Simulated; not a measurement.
# CdTeO6Sr2, HSE06: a self-consistent calculation at fixed positions

Program: an electronic-structure code (development build), plane waves with its own PAW datasets. The cell is a known structure type with other elements put in, at an estimated volume. It was generated, and needn't be a real material.

## Input

Lengths are in Å, energies in eV and positions fractional. Keys for the starting density, mixing and convergence are left out.

```yaml
crystal:
  lattice:
    - [0.0, 4.243788, 4.243788]
    - [4.243788, 0.0, 4.243788]
    - [4.243788, 4.243788, 0.0]
  atoms:
    - { symbol: Cd, position: [0.5, 0.5, 0.5] }
    - { symbol: Te, position: [0.0, 0.0, 0.0] }
    - { symbol: O, position: [0.725, 0.275, 0.275] }
    - { symbol: O, position: [0.275, 0.725, 0.275] }
    - { symbol: O, position: [0.275, 0.725, 0.725] }
    - { symbol: O, position: [0.725, 0.275, 0.725] }
    - { symbol: O, position: [0.275, 0.275, 0.725] }
    - { symbol: O, position: [0.725, 0.725, 0.275] }
    - { symbol: Sr, position: [0.25, 0.25, 0.25] }
    - { symbol: Sr, position: [0.75, 0.75, 0.75] }
kpoints:
  mp_grid: { grid: [2, 2, 2], shift: [0, 0, 0] }
magnetization:
  spin_polarized: false
scf:
  occupations: { method: fermi_dirac }
hamiltonian:
  pseudopotentials: { kind: paw }
  xc: hse06
total_charge: 1
basis:
  ecutwfc: 420
```

## Result

The hybrid ran on the mesh above. Its free energy and density were then corrected to a 4×4×4 mesh, by adding the change that a PBE run showed between the two meshes.

- Free energy: -25741.6176 eV per cell, -2574.1618 eV per atom (its zero depends on the PAW datasets)
- Valence electrons: 91
- k-points at the start of the run: 3
- Spin: not polarised

Electrons near each atom are the smooth valence density's integral over a sphere (radii in Å: Cd 1.40, Te 1.40, O 0.95, Sr 1.40). The spheres may overlap, only waves up to 11 Å⁻¹ are summed, and the values aren't ionic charges.

| Atom | Electrons |
|---|---|
| Cd 1 | 20.21 |
| Te 2 | 13.54 |
| O 3 | 5.59 |
| O 4 | 5.59 |
| O 5 | 5.59 |
| O 6 | 5.59 |
| O 7 | 5.59 |
| O 8 | 5.59 |
| Sr 9 | 7.85 |
| Sr 10 | 7.85 |

Long-wave Fourier components of the smooth valence density, as its integral over the cell times exp(-iG·r), in electrons:

| h k l | d, Å | Re | Im |
|---|---|---|---|
| 0 0 1 | 4.900 | -9.49 | 0.00 |
| 0 1 0 | 4.900 | -9.49 | 0.00 |
| 1 0 0 | 4.900 | -9.49 | 0.00 |
| 1 1 1 | 4.900 | -9.49 | 0.00 |
| 0 1 1 | 4.244 | 25.7 | 0.00 |
| 1 0 1 | 4.244 | 25.7 | 0.00 |
| 1 1 0 | 4.244 | 25.7 | 0.00 |
| 1 2 1 | 3.001 | 23.4 | 0.00 |
| 2 1 1 | 3.001 | 23.4 | 0.00 |
| 0 1 -1 | 3.001 | 23.4 | 0.00 |
| 1 0 -1 | 3.001 | 23.4 | 0.00 |
| 1 1 2 | 3.001 | 23.4 | 0.00 |
| 1 -1 0 | 3.001 | 23.4 | 0.00 |
| 0 1 2 | 2.559 | -2.70 | 0.00 |

This state isn't known to be the ground state.
